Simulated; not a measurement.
# B2, PBE: a self-consistent calculation at fixed positions

Program: an electronic-structure code (development build), plane waves with its own PAW datasets. The cell is a crystal's, with a point defect. It was generated, and needn't be a real material.

## Input

Lengths are in Å, energies in eV and positions fractional. Keys for the starting density, mixing and convergence are left out.

```yaml
crystal:
  lattice:
    - [1.681301, 2.894287, 0.008451]
    - [-1.709964, 2.910835, -0.005807]
    - [0.01662, 0.00178, 3.944677]
  atoms:
    - { symbol: B, position: [0.403448, 0.327648, 0.542134] }
    - { symbol: B, position: [0.642944, 0.709569, 0.475768] }
kpoints:
  mp_grid: { grid: [6, 6, 5], shift: [0.5, 0.5, 0.0] }
magnetization:
  spin_polarized: false
scf:
  occupations: { method: fermi_dirac }
  lower_state_search: "off"
hamiltonian:
  pseudopotentials: { kind: paw }
  xc: pbe
basis:
  ecutwfc: 420
```

## Result

- Free energy: -307.9818 eV per cell, -153.9909 eV per atom (its zero depends on the PAW datasets)
- Energy extrapolated to zero smearing: -307.9560 eV per cell
- Valence electrons: 6
- k-points at the start of the run: 90
- Spin: not polarised

Electrons near each atom are the smooth valence density's integral over a sphere (radii in Å: B 1.15). The spheres may overlap, only waves up to 11 Å⁻¹ are summed, and the values aren't ionic charges.

| Atom | Electrons |
|---|---|
| B 1 | 2.46 |
| B 2 | 2.46 |

Long-wave Fourier components of the smooth valence density, as its integral over the cell times exp(-iG·r), in electrons:

| h k l | d, Å | Re | Im |
|---|---|---|---|
| 0 0 1 | 3.945 | -3.64 | 0.20 |
| 0 1 0 | 2.941 | -0.77 | 0.09 |
| 1 0 0 | 2.916 | -1.72 | 0.25 |
| 1 1 0 | 2.902 | -0.75 | 0.20 |
| 0 1 -1 | 2.365 | 0.29 | -0.02 |
| 1 0 1 | 2.353 | 1.34 | -0.28 |
| 0 1 1 | 2.350 | 0.70 | -0.12 |
| 1 1 1 | 2.339 | 0.28 | -0.09 |
| 1 1 -1 | 2.337 | 0.69 | -0.14 |
| 1 0 -1 | 2.336 | 0.98 | -0.09 |
| 0 0 2 | 1.972 | 1.13 | -0.13 |
| 1 -1 0 | 1.696 | 0.19 | -0.01 |
| 1 2 0 | 1.688 | -0.13 | 0.05 |
| 2 1 0 | 1.674 | 0.18 | -0.08 |

This state isn't known to be the ground state.
